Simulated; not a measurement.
# MgBr2, r2SCAN: a self-consistent calculation at fixed positions

Program: an electronic-structure code (development build), plane waves with its own PAW datasets. The cell is a known structure type with other elements put in, then strained and with its atoms displaced. It was generated, and needn't be a real material.

## Input

Lengths are in Å, energies in eV and positions fractional. Keys for the starting density, mixing and convergence are left out.

```yaml
crystal:
  lattice:
    - [3.693109, 0.000458, 0.000214]
    - [-1.846158, 3.199385, -0.000477]
    - [0.000356, -0.000709, 6.143629]
  atoms:
    - { symbol: Mg, position: [0.97745, 0.014906, 0.942423] }
    - { symbol: Br, position: [0.173462, 0.572217, 0.238175] }
    - { symbol: Br, position: [0.701168, 0.379375, 0.827091] }
kpoints:
  mp_grid: { grid: [6, 6, 3], shift: [0.0, 0.0, 0.5] }
magnetization:
  spin_polarized: false
scf:
  occupations: { method: fermi_dirac, width: 0.0413 }
  lower_state_search: "off"
hamiltonian:
  pseudopotentials: { kind: paw }
  xc: r2scan
basis:
  ecutwfc: 500
```

## Result

- Free energy: -7514.6240 eV per cell, -2504.8747 eV per atom (its zero depends on the PAW datasets)
- Energy extrapolated to zero smearing: -7514.6240 eV per cell
- Valence electrons: 24
- k-points at the start of the run: 56
- Spin: not polarised

Electrons near each atom are the smooth valence density's integral over a sphere (radii in Å: Mg 1.40, Br 1.40). The spheres may overlap, only waves up to 11 Å⁻¹ are summed, and the values aren't ionic charges.

| Atom | Electrons |
|---|---|
| Mg 1 | 9.70 |
| Br 2 | 6.21 |
| Br 3 | 6.49 |

Long-wave Fourier components of the smooth valence density, as its integral over the cell times exp(-iG·r), in electrons:

| h k l | d, Å | Re | Im |
|---|---|---|---|
| 0 0 1 | 6.144 | 11.3 | 2.27 |
| 0 1 0 | 3.200 | 1.87 | -1.52 |
| 1 0 0 | 3.199 | 7.69 | 1.26 |
| 1 -1 0 | 3.198 | 3.00 | 0.68 |
| 0 0 2 | 3.072 | 0.73 | 6.76 |
| 0 1 -1 | 2.838 | 2.34 | -4.45 |
| 0 1 1 | 2.838 | 8.29 | 1.69 |
| 1 0 -1 | 2.837 | 11.0 | 1.36 |
| 1 0 1 | 2.837 | 1.31 | 2.41 |
| 1 -1 1 | 2.837 | 8.63 | 3.96 |
| 1 -1 -1 | 2.837 | 2.47 | -2.92 |
| 0 1 -2 | 2.216 | 4.96 | -3.95 |
| 1 0 -2 | 2.216 | 6.10 | -2.60 |
| 1 -1 2 | 2.216 | 5.94 | 4.70 |

This state isn't known to be the ground state.
